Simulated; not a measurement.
# As2Rb2O7, PBE: a self-consistent calculation at fixed positions

Program: an electronic-structure code (development build), plane waves with its own PAW datasets. The cell is a known structure type with other elements put in, at an estimated volume. It was generated, and needn't be a real material.

## Input

Lengths are in Å, energies in eV and positions fractional. Keys for the starting density, mixing and convergence are left out.

```yaml
crystal:
  lattice:
    - [3.808165, 4.94332, 0.0]
    - [3.808165, -4.94332, 0.0]
    - [1.193734, 0.0, -5.287113]
  atoms:
    - { symbol: As, position: [0.77188, 0.77188, 0.4066] }
    - { symbol: As, position: [0.22812, 0.22812, 0.5934] }
    - { symbol: Rb, position: [0.69269, 0.30731, 0.0] }
    - { symbol: Rb, position: [0.30731, 0.69269, 0.0] }
    - { symbol: O, position: [0.6069, 0.6069, 0.7208] }
    - { symbol: O, position: [0.3931, 0.3931, 0.2792] }
    - { symbol: O, position: [0.0, 0.0, 0.5] }
    - { symbol: O, position: [0.6086, 0.926, 0.2164] }
    - { symbol: O, position: [0.074, 0.3914, 0.7836] }
    - { symbol: O, position: [0.3914, 0.074, 0.7836] }
    - { symbol: O, position: [0.926, 0.6086, 0.2164] }
kpoints:
  mp_grid: { grid: [3, 3, 4], shift: [0.0, 0.0, 0.5] }
magnetization:
  spin_polarized: false
scf:
  occupations: { method: fermi_dirac }
  lower_state_search: "off"
hamiltonian:
  pseudopotentials: { kind: paw }
  xc: pbe
basis:
  ecutwfc: 420
```

## Result

- Free energy: -20208.9307 eV per cell, -1837.1755 eV per atom (its zero depends on the PAW datasets)
- Energy extrapolated to zero smearing: -20208.7431 eV per cell
- Valence electrons: 90
- k-points at the start of the run: 12
- Spin: not polarised

Electrons near each atom are the smooth valence density's integral over a sphere (radii in Å: As 1.40, Rb 1.40, O 0.95). The spheres may overlap, only waves up to 11 Å⁻¹ are summed, and the values aren't ionic charges.

| Atom | Electrons |
|---|---|
| As 1 | 14.63 |
| As 2 | 14.63 |
| Rb 3 | 7.62 |
| Rb 4 | 7.62 |
| O 5 | 5.51 |
| O 6 | 5.51 |
| O 7 | 5.62 |
| O 8 | 5.49 |
| O 9 | 5.49 |
| O 10 | 5.49 |
| O 11 | 5.49 |

Long-wave Fourier components of the smooth valence density, as its integral over the cell times exp(-iG·r), in electrons:

| h k l | d, Å | Re | Im |
|---|---|---|---|
| 0 1 0 | 5.939 | -3.33 | 0.00 |
| 1 0 0 | 5.939 | -3.33 | 0.00 |
| 0 0 1 | 5.287 | -10.3 | 0.00 |
| 1 -1 0 | 4.943 | 22.1 | 0.00 |
| 0 1 1 | 4.348 | 7.14 | 0.00 |
| 1 0 1 | 4.348 | 7.14 | 0.00 |
| 1 1 0 | 3.715 | -22.7 | 0.00 |
| 0 1 -1 | 3.643 | -25.6 | 0.00 |
| 1 0 -1 | 3.643 | -25.6 | 0.00 |
| 1 -1 1 | 3.611 | -34.0 | 0.00 |
| 1 -1 -1 | 3.611 | -34.0 | 0.00 |
| 1 1 1 | 3.414 | 33.8 | 0.00 |
| 1 -2 0 | 3.013 | 5.73 | 0.00 |
| 2 -1 0 | 3.013 | 5.73 | 0.00 |

This state isn't known to be the ground state.
